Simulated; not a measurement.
# ORb, r2SCAN: a self-consistent calculation at fixed positions

Program: an electronic-structure code (development build), plane waves with its own PAW datasets. The system is an isolated atom, molecule or cluster in a periodic box.

## Input

Lengths are in Å, energies in eV and positions fractional. Keys for the starting density, mixing and convergence are left out.

```yaml
crystal:
  lattice:
    - [13.595596, 0.0, 0.0]
    - [0.0, 9.809374, 0.0]
    - [0.0, 0.0, 10.767331]
  atoms:
    - { symbol: O, position: [0.673148, 0.538046, 0.484921] }
    - { symbol: Rb, position: [0.505618, 0.685548, 0.27522] }
kpoints:
  mp_grid: { grid: [1, 1, 1], shift: [0.0, 0.0, 0.0] }
magnetization:
  spin_polarized: false
scf:
  occupations: { method: fermi_dirac }
  lower_state_search: "off"
hamiltonian:
  pseudopotentials: { kind: paw }
  xc: r2scan
basis:
  ecutwfc: 500
```

## Result

- Free energy: -3841.5046 eV per cell, -1920.7523 eV per atom (its zero depends on the PAW datasets)
- Energy extrapolated to zero smearing: -3841.3737 eV per cell
- Valence electrons: 15
- k-points at the start of the run: 1
- Spin: not polarised

Electrons near each atom are the smooth valence density's integral over a sphere (radii in Å: O 0.95, Rb 1.40). The spheres may overlap, only waves up to 11 Å⁻¹ are summed, and the values aren't ionic charges.

| Atom | Electrons |
|---|---|
| O 1 | 5.27 |
| Rb 2 | 7.42 |

Long-wave Fourier components of the smooth valence density, as its integral over the cell times exp(-iG·r), in electrons:

| h k l | d, Å | Re | Im |
|---|---|---|---|
| 1 0 0 | 13.596 | -11.0 | 6.19 |
| 0 0 1 | 10.767 | -7.78 | -8.27 |
| 0 1 0 | 9.809 | -9.36 | 8.58 |
| 1 0 1 | 8.441 | 4.99 | 1.96 |
| 1 0 -1 | 8.441 | 3.36 | -13.4 |
| 1 1 0 | 7.955 | 4.22 | -13.1 |
| 1 -1 0 | 7.955 | 7.39 | 1.92 |
| 0 1 1 | 7.251 | 13.3 | 0.88 |
| 0 1 -1 | 7.251 | -0.19 | -5.96 |
| 2 0 0 | 6.798 | 3.62 | -5.63 |
| 1 1 1 | 6.398 | -8.93 | 4.30 |
| 1 1 -1 | 6.398 | 5.16 | 9.61 |
| 1 -1 1 | 6.398 | 1.25 | 0.22 |
| 1 -1 -1 | 6.398 | -10.4 | 6.91 |

This state isn't known to be the ground state.
